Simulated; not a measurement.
# WO2, PBE: a self-consistent calculation at fixed positions

Program: an electronic-structure code (development build), plane waves with its own PAW datasets. The cell is a crystal's, with a point defect. It was generated, and needn't be a real material.

## Input

Lengths are in Å, energies in eV and positions fractional. Keys for the starting density, mixing and convergence are left out.

```yaml
crystal:
  lattice:
    - [0.00998, 2.414553, 2.411516]
    - [2.409471, 0.010111, 2.411385]
    - [2.416101, 2.421051, 0.003481]
  atoms:
    - { symbol: W, position: [0.946961, 0.997808, 0.108945] }
    - { symbol: O, position: [0.149248, 0.3503, 0.324451] }
    - { symbol: O, position: [0.768537, 0.717417, 0.779048] }
kpoints:
  mp_grid: { grid: [6, 6, 6], shift: [0.5, 0.5, 0.0] }
magnetization:
  spin_polarized: false
scf:
  occupations: { method: fermi_dirac }
  lower_state_search: "off"
hamiltonian:
  pseudopotentials: { kind: paw }
  xc: pbe
basis:
  ecutwfc: 420
```

## Result

- Free energy: -11517.0253 eV per cell, -3839.0084 eV per atom (its zero depends on the PAW datasets)
- Energy extrapolated to zero smearing: -11516.9882 eV per cell
- Valence electrons: 26
- k-points at the start of the run: 108
- Spin: not polarised

Electrons near each atom are the smooth valence density's integral over a sphere (radii in Å: W 1.40, O 0.95). The spheres may overlap, only waves up to 11 Å⁻¹ are summed, and the values aren't ionic charges.

| Atom | Electrons |
|---|---|
| W 1 | 13.37 |
| O 2 | 5.96 |
| O 3 | 5.93 |

Long-wave Fourier components of the smooth valence density, as its integral over the cell times exp(-iG·r), in electrons:

| h k l | d, Å | Re | Im |
|---|---|---|---|
| 1 1 1 | 2.792 | 7.83 | -2.65 |
| 0 0 1 | 2.787 | 4.04 | -3.85 |
| 1 0 0 | 2.777 | 9.30 | 2.97 |
| 0 1 0 | 2.776 | 3.30 | 0.81 |
| 1 0 1 | 2.413 | -2.15 | -1.43 |
| 1 1 0 | 2.410 | -2.34 | 1.56 |
| 0 1 1 | 2.408 | -1.19 | -0.16 |
| 1 1 2 | 1.710 | 5.17 | -4.91 |
| 2 1 1 | 1.706 | 7.51 | -0.11 |
| 1 2 1 | 1.704 | 5.99 | -2.72 |
| 0 1 -1 | 1.704 | 6.60 | 2.22 |
| 1 0 -1 | 1.702 | 4.89 | 4.58 |
| 1 -1 0 | 1.698 | 5.49 | 2.36 |
| 2 1 2 | 1.458 | 1.48 | -1.14 |

This state isn't known to be the ground state.
